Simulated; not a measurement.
# S2, a composed functional: a self-consistent calculation at fixed positions

Program: an electronic-structure code (development build), plane waves with its own PAW datasets. The system is an isolated atom, molecule or cluster in a periodic box.

## Input

Lengths are in Å, energies in eV and positions fractional. Keys for the starting density, mixing and convergence are left out.

```yaml
crystal:
  lattice:
    - [9.095997, 0.0, 0.0]
    - [0.0, 11.797191, 0.0]
    - [0.0, 0.0, 8.604703]
  atoms:
    - { symbol: S, position: [0.71266, 0.600384, 0.546189] }
    - { symbol: S, position: [0.769444, 0.819328, 0.524501] }
kpoints:
  mp_grid: { grid: [1, 1, 1], shift: [0.0, 0.0, 0.0] }
magnetization:
  spin_polarized: false
scf:
  occupations: { method: fermi_dirac }
  lower_state_search: "off"
hamiltonian:
  pseudopotentials: { kind: paw }
  xc: { exchange: r2scan, correlation: pbesol }
basis:
  ecutwfc: 500
```

## Result

- Free energy: -1812.0184 eV per cell, -906.0092 eV per atom (its zero depends on the PAW datasets)
- Energy extrapolated to zero smearing: -1811.8797 eV per cell
- Valence electrons: 12
- k-points at the start of the run: 1
- Spin: not polarised

Electrons near each atom are the smooth valence density's integral over a sphere (radii in Å: S 1.32). The spheres may overlap, only waves up to 11 Å⁻¹ are summed, and the values aren't ionic charges.

| Atom | Electrons |
|---|---|
| S 1 | 4.73 |
| S 2 | 4.73 |

Long-wave Fourier components of the smooth valence density, as its integral over the cell times exp(-iG·r), in electrons:

| h k l | d, Å | Re | Im |
|---|---|---|---|
| 0 1 0 | 11.797 | -2.20 | 8.54 |
| 1 0 0 | 9.096 | -0.60 | 10.6 |
| 0 0 1 | 8.605 | -10.4 | 2.35 |
| 1 1 0 | 7.203 | -6.42 | -2.04 |
| 1 -1 0 | 7.203 | 8.79 | -1.74 |
| 0 1 1 | 6.952 | 0.25 | -8.28 |
| 0 1 -1 | 6.952 | 3.40 | -6.62 |
| 1 0 1 | 6.251 | -1.59 | -9.49 |
| 1 0 -1 | 6.251 | 2.58 | -9.04 |
| 0 2 0 | 5.899 | -1.74 | -0.96 |
| 1 1 1 | 5.523 | 6.44 | 0.56 |
| 1 1 -1 | 5.523 | 4.78 | 2.80 |
| 1 -1 1 | 5.523 | -7.03 | 3.12 |
| 1 -1 -1 | 5.523 | -8.28 | -0.22 |

This state isn't known to be the ground state.
